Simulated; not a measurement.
# Ga2Tb2, r2SCAN: a self-consistent calculation at fixed positions

Program: an electronic-structure code (development build), plane waves with its own PAW datasets. The cell is a known structure type with other elements put in, at an estimated volume. It was generated, and needn't be a real material.

## Input

Lengths are in Å, energies in eV and positions fractional. Keys for the starting density, mixing and convergence are left out.

```yaml
crystal:
  lattice:
    - [4.27572372, 0.0, 0.0]
    - [2.13786186, -5.46348061, 0.0]
    - [0.0, 0.0, -4.044039]
  atoms:
    - { symbol: Ga, position: [0.426, 0.148, 0.75] }
    - { symbol: Ga, position: [0.574, 0.852, 0.25] }
    - { symbol: Tb, position: [0.14, 0.72, 0.75] }
    - { symbol: Tb, position: [0.86, 0.28, 0.25] }
kpoints:
  mp_grid: { grid: [5, 4, 5], shift: [0.5, 0.0, 0.5] }
magnetization:
  spin_polarized: false
scf:
  occupations: { method: cold, width: 0.0924 }
hamiltonian:
  pseudopotentials: { kind: paw }
  xc: r2scan
basis:
  ecutwfc: 500
```

## Result

- Free energy: -27485.6183 eV per cell, -6871.4046 eV per atom (its zero depends on the PAW datasets)
- Energy extrapolated to zero smearing: -27485.6132 eV per cell
- Valence electrons: 64
- k-points at the start of the run: 51 (the crystal's symmetry wasn't imposed)
- Spin: not polarised

Electrons near each atom are the smooth valence density's integral over a sphere (radii in Å: Ga 1.40, Tb 1.40). The spheres may overlap, only waves up to 11 Å⁻¹ are summed, and the values aren't ionic charges.

| Atom | Electrons |
|---|---|
| Ga 1 | 12.29 |
| Ga 2 | 12.29 |
| Tb 3 | 16.78 |
| Tb 4 | 16.78 |

Long-wave Fourier components of the smooth valence density, as its integral over the cell times exp(-iG·r), in electrons:

| h k l | d, Å | Re | Im |
|---|---|---|---|
| 0 1 0 | 5.463 | 7.91 | 0.00 |
| 1 0 0 | 3.982 | -0.96 | 0.00 |
| 1 1 0 | 3.982 | -0.96 | 0.00 |
| 0 1 1 | 3.251 | -8.61 | 0.00 |
| 0 1 -1 | 3.251 | 8.61 | 0.00 |
| 1 0 1 | 2.837 | 25.0 | 0.00 |
| 1 0 -1 | 2.837 | -25.0 | 0.00 |
| 1 1 1 | 2.837 | -25.0 | 0.00 |
| 1 1 -1 | 2.837 | 25.0 | 0.00 |
| 1 2 0 | 2.773 | -22.0 | 0.00 |
| 1 -1 0 | 2.773 | -22.0 | 0.00 |
| 0 2 0 | 2.732 | -25.1 | 0.00 |
| 1 2 1 | 2.287 | -23.6 | 0.00 |
| 1 2 -1 | 2.287 | 23.6 | 0.00 |

This state isn't known to be the ground state.
